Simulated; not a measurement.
# Sr2RuO4, PBE: a self-consistent calculation at fixed positions

Program: an electronic-structure code (development build), plane waves with its own PAW datasets. The cell is a slab in vacuum. It was generated, and needn't be a real material.

## Input

Lengths are in Å, energies in eV and positions fractional. Keys for the starting density, mixing and convergence are left out.

```yaml
crystal:
  lattice:
    - [3.894625, 0.0, 0.0]
    - [1.811185, -6.719456, 0.0]
    - [0.0, 0.0, 12.04286]
  atoms:
    - { symbol: Sr, position: [0.017849, 0.859171, 0.29284] }
    - { symbol: Sr, position: [0.748446, 0.402122, 0.191919] }
    - { symbol: Ru, position: [0.408311, 0.045792, 0.077775] }
    - { symbol: O, position: [0.440484, 0.098596, 0.258672] }
    - { symbol: O, position: [0.969094, 0.030491, 0.086201] }
    - { symbol: O, position: [0.332798, 0.336184, 0.027428] }
    - { symbol: O, position: [0.577861, 0.746635, 0.136225] }
kpoints:
  mp_grid: { grid: [5, 3, 1], shift: [0.5, 0.5, 0.0] }
magnetization:
  spin_polarized: false
scf:
  occupations: { method: fermi_dirac }
  lower_state_search: "off"
hamiltonian:
  pseudopotentials: { kind: paw }
  xc: pbe
basis:
  ecutwfc: 420
```

## Result

- Free energy: -15235.3272 eV per cell, -2176.4753 eV per atom (its zero depends on the PAW datasets)
- Energy extrapolated to zero smearing: -15235.2161 eV per cell
- Valence electrons: 60
- k-points at the start of the run: 8
- Spin: not polarised

Electrons near each atom are the smooth valence density's integral over a sphere (radii in Å: Sr 1.40, Ru 1.40, O 0.95). The spheres may overlap, only waves up to 11 Å⁻¹ are summed, and the values aren't ionic charges.

| Atom | Electrons |
|---|---|
| Sr 1 | 8.02 |
| Sr 2 | 8.02 |
| Ru 3 | 15.41 |
| O 4 | 5.51 |
| O 5 | 5.72 |
| O 6 | 5.44 |
| O 7 | 5.52 |

Long-wave Fourier components of the smooth valence density, as its integral over the cell times exp(-iG·r), in electrons:

| h k l | d, Å | Re | Im |
|---|---|---|---|
| 0 0 1 | 12.043 | 29.2 | -39.3 |
| 0 1 0 | 6.720 | 19.1 | -6.07 |
| 0 0 2 | 6.021 | -3.41 | -24.6 |
| 0 1 1 | 5.868 | 8.78 | -20.2 |
| 0 1 -1 | 5.868 | 9.97 | 3.72 |
| 0 1 2 | 4.484 | -2.48 | -13.0 |
| 0 1 -2 | 4.484 | 6.92 | 1.12 |
| 0 0 3 | 4.014 | 0.86 | -9.66 |
| 1 0 0 | 3.760 | -10.6 | -3.80 |
| 1 1 0 | 3.720 | -7.90 | -2.72 |
| 1 0 1 | 3.590 | -8.85 | 0.22 |
| 1 0 -1 | 3.590 | -11.9 | -9.81 |
| 1 1 1 | 3.554 | -11.7 | -1.51 |
| 1 1 -1 | 3.554 | -4.93 | -6.53 |

This state isn't known to be the ground state.
